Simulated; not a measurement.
# Rb6H6, PBE: a self-consistent calculation at fixed positions

Program: an electronic-structure code (development build), plane waves with its own PAW datasets. The cell is a slab in vacuum. It was generated, and needn't be a real material.

## Input

Lengths are in Å, energies in eV and positions fractional. Keys for the starting density, mixing and convergence are left out.

```yaml
crystal:
  lattice:
    - [4.24103, 0.0, 0.0]
    - [2.196671, 3.675462, 0.0]
    - [0.0, 0.0, 32.880322]
  atoms:
    - { symbol: Rb, position: [0.263434, 0.22844, 0.07959] }
    - { symbol: Rb, position: [0.614686, 0.525376, 0.183582] }
    - { symbol: Rb, position: [0.98011, 0.856299, 0.29809] }
    - { symbol: Rb, position: [0.369242, 0.136931, 0.398844] }
    - { symbol: Rb, position: [0.661367, 0.522091, 0.504088] }
    - { symbol: Rb, position: [0.027039, 0.770854, 0.610256] }
    - { symbol: H, position: [0.599868, 0.575857, 0.031065] }
    - { symbol: H, position: [0.92233, 0.883119, 0.129091] }
    - { symbol: H, position: [0.261133, 0.21282, 0.239144] }
    - { symbol: H, position: [0.62606, 0.503605, 0.347] }
    - { symbol: H, position: [0.009098, 0.786773, 0.451594] }
    - { symbol: H, position: [0.331529, 0.114658, 0.561245] }
kpoints:
  mp_grid: { grid: [5, 5, 1], shift: [0.5, 0.5, 0.0] }
magnetization:
  spin_polarized: false
scf:
  occupations: { method: fermi_dirac }
  lower_state_search: "off"
hamiltonian:
  pseudopotentials: { kind: paw }
  xc: pbe
basis:
  ecutwfc: 420
```

## Result

- Free energy: -19699.2984 eV per cell, -1641.6082 eV per atom (its zero depends on the PAW datasets)
- Energy extrapolated to zero smearing: -19699.2371 eV per cell
- Valence electrons: 60
- k-points at the start of the run: 13
- Spin: not polarised

Electrons near each atom are the smooth valence density's integral over a sphere (radii in Å: Rb 1.40, H 0.66). The spheres may overlap, only waves up to 11 Å⁻¹ are summed, and the values aren't ionic charges.

| Atom | Electrons |
|---|---|
| Rb 1 | 7.45 |
| Rb 2 | 7.45 |
| Rb 3 | 7.46 |
| Rb 4 | 7.46 |
| Rb 5 | 7.46 |
| Rb 6 | 7.45 |
| H 7 | 0.53 |
| H 8 | 0.60 |
| H 9 | 0.59 |
| H 10 | 0.61 |
| H 11 | 0.60 |
| H 12 | 0.60 |

Long-wave Fourier components of the smooth valence density, as its integral over the cell times exp(-iG·r), in electrons:

| h k l | d, Å | Re | Im |
|---|---|---|---|
| 0 0 1 | 32.880 | -14.8 | -23.0 |
| 0 0 2 | 16.440 | 5.68 | -10.1 |
| 0 0 3 | 10.960 | -2.47 | -0.84 |
| 0 0 4 | 8.220 | -6.87 | -6.94 |
| 0 0 5 | 6.576 | 0.71 | -2.27 |
| 0 0 6 | 5.480 | -2.35 | 1.54 |
| 0 0 7 | 4.697 | -6.04 | -6.40 |
| 0 0 8 | 4.110 | -1.43 | -2.11 |
| 1 1 0 | 3.706 | -0.97 | 0.45 |
| 1 1 1 | 3.683 | -4.64 | -2.06 |
| 1 1 -1 | 3.683 | -0.09 | -3.38 |
| 0 1 0 | 3.675 | -2.12 | 2.09 |
| 0 0 9 | 3.653 | -17.3 | 13.8 |
| 0 1 1 | 3.653 | -4.36 | -6.39 |

This state isn't known to be the ground state.
